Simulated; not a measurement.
# Zr2As2Te2, PBE: a self-consistent calculation at fixed positions

Program: an electronic-structure code (development build), plane waves with its own PAW datasets. The cell is a known structure type with other elements put in, then strained and with its atoms displaced. It was generated, and needn't be a real material.

## Input

Lengths are in Å, energies in eV and positions fractional. Keys for the starting density, mixing and convergence are left out.

```yaml
crystal:
  lattice:
    - [0.017133, 5.139347, -0.020331]
    - [3.514522, 0.011663, 0.008651]
    - [1.750339, 2.600282, -6.22611]
  atoms:
    - { symbol: Zr, position: [0.136843, 0.652021, 0.757343] }
    - { symbol: Zr, position: [0.849072, 0.381076, 0.242876] }
    - { symbol: As, position: [0.271921, 0.996083, 0.982419] }
    - { symbol: As, position: [0.747748, 0.999305, 0.006495] }
    - { symbol: Te, position: [0.266045, 0.311255, 0.412487] }
    - { symbol: Te, position: [0.70445, 0.737221, 0.582823] }
kpoints:
  mp_grid: { grid: [4, 5, 3], shift: [0.5, 0.0, 0.5] }
magnetization:
  spin_polarized: false
scf:
  occupations: { method: fermi_dirac }
  lower_state_search: "off"
hamiltonian:
  pseudopotentials: { kind: paw }
  xc: pbe
basis:
  ecutwfc: 420
```

## Result

- Free energy: -32042.6319 eV per cell, -5340.4387 eV per atom (its zero depends on the PAW datasets)
- Energy extrapolated to zero smearing: -32042.6200 eV per cell
- Valence electrons: 86
- k-points at the start of the run: 30
- Spin: not polarised

Electrons near each atom are the smooth valence density's integral over a sphere (radii in Å: Zr 1.40, As 1.40, Te 1.40). The spheres may overlap, only waves up to 11 Å⁻¹ are summed, and the values aren't ionic charges.

| Atom | Electrons |
|---|---|
| Zr 1 | 10.55 |
| Zr 2 | 10.52 |
| As 3 | 14.42 |
| As 4 | 14.49 |
| Te 5 | 14.42 |
| Te 6 | 14.45 |

Long-wave Fourier components of the smooth valence density, as its integral over the cell times exp(-iG·r), in electrons:

| h k l | d, Å | Re | Im |
|---|---|---|---|
| 0 0 1 | 6.220 | 3.92 | 0.58 |
| 1 0 1 | 4.763 | 5.99 | -0.27 |
| 1 0 0 | 4.737 | 4.20 | 0.15 |
| 0 1 0 | 3.386 | 7.99 | 1.99 |
| 0 1 1 | 3.378 | 4.82 | 3.03 |
| 1 0 2 | 3.240 | 9.87 | 1.61 |
| 1 0 -1 | 3.215 | 0.33 | 0.89 |
| 0 0 2 | 3.110 | 17.2 | 1.71 |
| 1 1 1 | 2.910 | 7.25 | -0.11 |
| 1 -1 0 | 2.892 | 4.74 | 2.85 |
| 0 1 -1 | 2.688 | 37.6 | -3.09 |
| 0 1 2 | 2.675 | 36.7 | -0.63 |
| 1 1 2 | 2.636 | -14.5 | 0.64 |
| 1 1 0 | 2.635 | -14.4 | 0.86 |

This state isn't known to be the ground state.
